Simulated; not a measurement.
# Ce2Cu2Sb4, PBEsol: a self-consistent calculation at fixed positions

Program: an electronic-structure code (development build), plane waves with its own PAW datasets. The cell is a known structure type with other elements put in, at an estimated volume. It was generated, and needn't be a real material.

## Input

Lengths are in Å, energies in eV and positions fractional. Keys for the starting density, mixing and convergence are left out.

```yaml
crystal:
  lattice:
    - [4.322863, 0.0, 0.0]
    - [0.0, 4.322863, 0.0]
    - [0.0, 0.0, 10.042562]
  atoms:
    - { symbol: Ce, position: [0.25, 0.25, 0.7448] }
    - { symbol: Ce, position: [0.75, 0.75, 0.2552] }
    - { symbol: Cu, position: [0.75, 0.25, 0.0] }
    - { symbol: Cu, position: [0.25, 0.75, 0.0] }
    - { symbol: Sb, position: [0.75, 0.25, 0.5] }
    - { symbol: Sb, position: [0.25, 0.75, 0.5] }
    - { symbol: Sb, position: [0.25, 0.25, 0.1645] }
    - { symbol: Sb, position: [0.75, 0.75, 0.8355] }
kpoints:
  mp_grid: { grid: [4, 4, 2], shift: [0.0, 0.0, 0.5] }
magnetization:
  spin_polarized: false
scf:
  occupations: { method: fermi_dirac }
  lower_state_search: "off"
hamiltonian:
  pseudopotentials: { kind: paw }
  xc: pbesol
basis:
  ecutwfc: 420
```

## Result

- Free energy: -51784.8903 eV per cell, -6473.1113 eV per atom (its zero depends on the PAW datasets)
- Energy extrapolated to zero smearing: -51784.6909 eV per cell
- Valence electrons: 122
- k-points at the start of the run: 6
- Spin: not polarised

Electrons near each atom are the smooth valence density's integral over a sphere (radii in Å: Ce 1.40, Cu 1.40, Sb 1.40). The spheres may overlap, only waves up to 11 Å⁻¹ are summed, and the values aren't ionic charges.

| Atom | Electrons |
|---|---|
| Ce 1 | 9.37 |
| Ce 2 | 9.37 |
| Cu 3 | 18.47 |
| Cu 4 | 18.47 |
| Sb 5 | 13.16 |
| Sb 6 | 13.16 |
| Sb 7 | 13.23 |
| Sb 8 | 13.23 |

Long-wave Fourier components of the smooth valence density, as its integral over the cell times exp(-iG·r), in electrons:

| h k l | d, Å | Re | Im |
|---|---|---|---|
| 0 0 1 | 10.043 | 22.4 | 0.00 |
| 0 0 2 | 5.021 | 30.4 | 0.00 |
| 0 1 1 | 3.971 | -5.29 | 0.00 |
| 0 1 -1 | 3.971 | 5.29 | 0.00 |
| 1 0 1 | 3.971 | -5.29 | 0.00 |
| 1 0 -1 | 3.971 | 5.29 | 0.00 |
| 0 0 3 | 3.348 | -7.01 | 0.00 |
| 0 1 2 | 3.276 | -17.5 | 0.00 |
| 0 1 -2 | 3.276 | 17.5 | 0.00 |
| 1 0 2 | 3.276 | -17.5 | 0.00 |
| 1 0 -2 | 3.276 | 17.5 | 0.00 |
| 1 1 0 | 3.057 | 20.1 | 0.00 |
| 1 -1 0 | 3.057 | -20.1 | 0.00 |
| 1 1 1 | 2.924 | 2.81 | 0.00 |

This state isn't known to be the ground state.
